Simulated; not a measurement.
# Tl4Pd2Sr2, r2SCAN: a self-consistent calculation at fixed positions

Program: an electronic-structure code (development build), plane waves with its own PAW datasets. The cell is strained, with displaced atoms. It was generated, and needn't be a real material.

## Input

Lengths are in Å, energies in eV and positions fractional. Keys for the starting density, mixing and convergence are left out.

```yaml
crystal:
  lattice:
    - [4.492512, -0.136278, -0.165005]
    - [2.413087, -5.346826, -0.186796]
    - [0.299034, -0.154394, -8.542418]
  atoms:
    - { symbol: Tl, position: [0.148191, 0.698264, 0.457982] }
    - { symbol: Tl, position: [0.851653, 0.284112, 0.943328] }
    - { symbol: Tl, position: [0.865085, 0.299936, 0.552089] }
    - { symbol: Tl, position: [0.147441, 0.724105, 0.043507] }
    - { symbol: Pd, position: [0.257751, 0.449096, 0.752991] }
    - { symbol: Pd, position: [0.720454, 0.579328, 0.252178] }
    - { symbol: Sr, position: [0.431358, 0.129438, 0.253141] }
    - { symbol: Sr, position: [0.580236, 0.855077, 0.740868] }
kpoints:
  mp_grid: { grid: [5, 4, 2], shift: [0.5, 0.0, 0.5] }
magnetization:
  spin_polarized: false
scf:
  occupations: { method: fermi_dirac }
  lower_state_search: "off"
hamiltonian:
  pseudopotentials: { kind: paw }
  xc: r2scan
basis:
  ecutwfc: 500
```

## Result

- Free energy: -66919.6445 eV per cell, -8364.9556 eV per atom (its zero depends on the PAW datasets)
- Energy extrapolated to zero smearing: -66919.5920 eV per cell
- Valence electrons: 108
- k-points at the start of the run: 20
- Spin: not polarised

Electrons near each atom are the smooth valence density's integral over a sphere (radii in Å: Tl 1.40, Pd 1.40, Sr 1.40). The spheres may overlap, only waves up to 11 Å⁻¹ are summed, and the values aren't ionic charges.

| Atom | Electrons |
|---|---|
| Tl 1 | 11.39 |
| Tl 2 | 11.37 |
| Tl 3 | 11.38 |
| Tl 4 | 11.36 |
| Pd 5 | 17.34 |
| Pd 6 | 17.29 |
| Sr 7 | 8.05 |
| Sr 8 | 8.07 |

Long-wave Fourier components of the smooth valence density, as its integral over the cell times exp(-iG·r), in electrons:

| h k l | d, Å | Re | Im |
|---|---|---|---|
| 0 0 1 | 8.522 | -0.73 | 1.64 |
| 0 1 0 | 5.269 | -29.4 | 3.11 |
| 0 1 1 | 4.552 | 14.8 | -2.20 |
| 0 1 -1 | 4.414 | -10.8 | 1.77 |
| 0 0 2 | 4.261 | -11.3 | 0.72 |
| 1 1 0 | 4.213 | 2.44 | -0.62 |
| 1 0 0 | 4.035 | 7.89 | -0.26 |
| 1 1 1 | 3.902 | -11.1 | 1.74 |
| 1 0 1 | 3.719 | 13.5 | 2.76 |
| 1 1 -1 | 3.663 | 15.9 | -0.48 |
| 1 0 -1 | 3.579 | -13.7 | -2.98 |
| 0 1 2 | 3.370 | 11.5 | -2.34 |
| 0 1 -2 | 3.259 | 8.82 | 0.06 |
| 1 1 2 | 3.123 | 29.3 | 0.94 |

This state isn't known to be the ground state.
